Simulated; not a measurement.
# Yb4Cu2O7, PBE: a self-consistent calculation at fixed positions

Program: an electronic-structure code (development build), plane waves with its own PAW datasets. The cell is a known structure type with other elements put in, then strained and with its atoms displaced. It was generated, and needn't be a real material.

## Input

Lengths are in Å, energies in eV and positions fractional. Keys for the starting density, mixing and convergence are left out.

```yaml
crystal:
  lattice:
    - [-7.779517, 0.005817, -0.039117]
    - [0.002588, -3.445831, 0.099148]
    - [-1.917435, 1.5678, 5.495474]
  atoms:
    - { symbol: Yb, position: [0.837699, 0.343581, 0.704085] }
    - { symbol: Yb, position: [0.174571, 0.649704, 0.296211] }
    - { symbol: Yb, position: [0.67226, 0.671067, 0.331862] }
    - { symbol: Yb, position: [0.296294, 0.345114, 0.708726] }
    - { symbol: Cu, position: [0.995727, 0.966142, 0.975189] }
    - { symbol: Cu, position: [0.509358, 0.984619, 0.987992] }
    - { symbol: O, position: [0.002743, 0.500814, 0.981372] }
    - { symbol: O, position: [0.710054, 0.039858, 0.020032] }
    - { symbol: O, position: [0.27673, 0.052878, 0.006836] }
    - { symbol: O, position: [0.872232, 0.763033, 0.502619] }
    - { symbol: O, position: [0.101605, 0.239692, 0.4796] }
    - { symbol: O, position: [0.615384, 0.270534, 0.540871] }
    - { symbol: O, position: [0.401266, 0.745413, 0.443436] }
kpoints:
  mp_grid: { grid: [3, 5, 3], shift: [0.5, 0.5, 0.0] }
magnetization:
  spin_polarized: false
scf:
  occupations: { method: fermi_dirac }
  lower_state_search: "off"
hamiltonian:
  pseudopotentials: { kind: paw }
  xc: pbe
basis:
  ecutwfc: 420
```

## Result

- Free energy: -72411.1265 eV per cell, -5570.0867 eV per atom (its zero depends on the PAW datasets)
- Energy extrapolated to zero smearing: -72410.6901 eV per cell
- Valence electrons: 176
- k-points at the start of the run: 23
- Spin: not polarised

Electrons near each atom are the smooth valence density's integral over a sphere (radii in Å: Yb 1.40, Cu 1.40, O 0.95). The spheres may overlap, only waves up to 11 Å⁻¹ are summed, and the values aren't ionic charges.

| Atom | Electrons |
|---|---|
| Yb 1 | 22.66 |
| Yb 2 | 22.62 |
| Yb 3 | 22.67 |
| Yb 4 | 22.26 |
| Cu 5 | 20.01 |
| Cu 6 | 19.83 |
| O 7 | 5.95 |
| O 8 | 5.84 |
| O 9 | 5.76 |
| O 10 | 5.86 |
| O 11 | 5.91 |
| O 12 | 5.79 |
| O 13 | 5.79 |

Long-wave Fourier components of the smooth valence density, as its integral over the cell times exp(-iG·r), in electrons:

| h k l | d, Å | Re | Im |
|---|---|---|---|
| 1 0 0 | 7.365 | 7.94 | 0.06 |
| 0 0 1 | 5.548 | 1.43 | 4.59 |
| 1 0 1 | 5.334 | 1.77 | 2.64 |
| 1 0 -1 | 3.872 | 4.91 | -9.08 |
| 2 0 0 | 3.682 | -13.7 | -5.61 |
| 2 0 1 | 3.659 | -12.7 | 3.46 |
| 0 1 0 | 3.341 | -3.78 | 2.46 |
| 0 1 -1 | 3.236 | -9.37 | -1.99 |
| 1 1 0 | 3.136 | -11.9 | 1.37 |
| 1 -1 1 | 3.093 | -9.22 | -1.72 |
| 1 -1 0 | 2.958 | -5.10 | 6.40 |
| 1 0 2 | 2.925 | -2.50 | 7.69 |
| 1 1 -1 | 2.846 | -5.75 | 9.28 |
| 0 0 2 | 2.774 | 7.29 | 13.4 |

This state isn't known to be the ground state.
